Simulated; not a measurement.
# F6Na2Co2, r2SCAN: a self-consistent calculation at fixed positions

Program: an electronic-structure code (development build), plane waves with its own PAW datasets. The cell is a known structure type with other elements put in, at an estimated volume. It was generated, and needn't be a real material.

## Input

Lengths are in Å, energies in eV and positions fractional. Keys for the starting density, mixing and convergence are left out.

```yaml
crystal:
  lattice:
    - [3.039015, 0.0, 0.0]
    - [1.519507, -5.050513, 0.0]
    - [0.0, 0.0, -7.433115]
  atoms:
    - { symbol: F, position: [0.9251, 0.1498, 0.75] }
    - { symbol: F, position: [0.0749, 0.8502, 0.25] }
    - { symbol: F, position: [0.6245, 0.751, 0.9431] }
    - { symbol: F, position: [0.3755, 0.249, 0.4431] }
    - { symbol: F, position: [0.3755, 0.249, 0.0569] }
    - { symbol: F, position: [0.6245, 0.751, 0.5569] }
    - { symbol: Na, position: [0.2558, 0.4884, 0.75] }
    - { symbol: Na, position: [0.7442, 0.5116, 0.25] }
    - { symbol: Co, position: [0.0, 0.0, 0.0] }
    - { symbol: Co, position: [0.0, 0.0, 0.5] }
kpoints:
  mp_grid: { grid: [6, 4, 3], shift: [0.5, 0.5, 0.0] }
magnetization:
  spin_polarized: false
scf:
  occupations: { method: fermi_dirac }
  lower_state_search: "off"
hamiltonian:
  pseudopotentials: { kind: paw }
  xc: r2scan
basis:
  ecutwfc: 500
```

## Result

- Free energy: -18103.4119 eV per cell, -1810.3412 eV per atom (its zero depends on the PAW datasets)
- Energy extrapolated to zero smearing: -18103.2493 eV per cell
- Valence electrons: 94
- k-points at the start of the run: 24
- Spin: not polarised

Electrons near each atom are the smooth valence density's integral over a sphere (radii in Å: F 0.96, Na 1.40, Co 1.39). The spheres may overlap, only waves up to 11 Å⁻¹ are summed, and the values aren't ionic charges.

| Atom | Electrons |
|---|---|
| F 1 | 6.75 |
| F 2 | 6.75 |
| F 3 | 6.74 |
| F 4 | 6.74 |
| F 5 | 6.74 |
| F 6 | 6.74 |
| Na 7 | 8.32 |
| Na 8 | 8.32 |
| Co 9 | 16.76 |
| Co 10 | 16.76 |

Long-wave Fourier components of the smooth valence density, as its integral over the cell times exp(-iG·r), in electrons:

| h k l | d, Å | Re | Im |
|---|---|---|---|
| 0 1 0 | 5.051 | 22.1 | 0.00 |
| 0 1 1 | 4.177 | 2.47 | 0.00 |
| 0 1 -1 | 4.177 | -2.47 | 0.00 |
| 0 0 2 | 3.717 | 18.9 | 0.00 |
| 0 1 2 | 2.993 | 31.8 | 0.00 |
| 0 1 -2 | 2.993 | 31.8 | 0.00 |
| 1 0 0 | 2.910 | 18.4 | 0.00 |
| 1 1 0 | 2.910 | 18.4 | 0.00 |
| 1 0 1 | 2.710 | 2.93 | 0.00 |
| 1 0 -1 | 2.710 | -2.93 | 0.00 |
| 1 1 1 | 2.710 | -2.93 | 0.00 |
| 1 1 -1 | 2.710 | 2.93 | 0.00 |
| 0 2 0 | 2.525 | 12.2 | 0.00 |
| 0 2 1 | 2.391 | 7.15 | 0.00 |

This state isn't known to be the ground state.
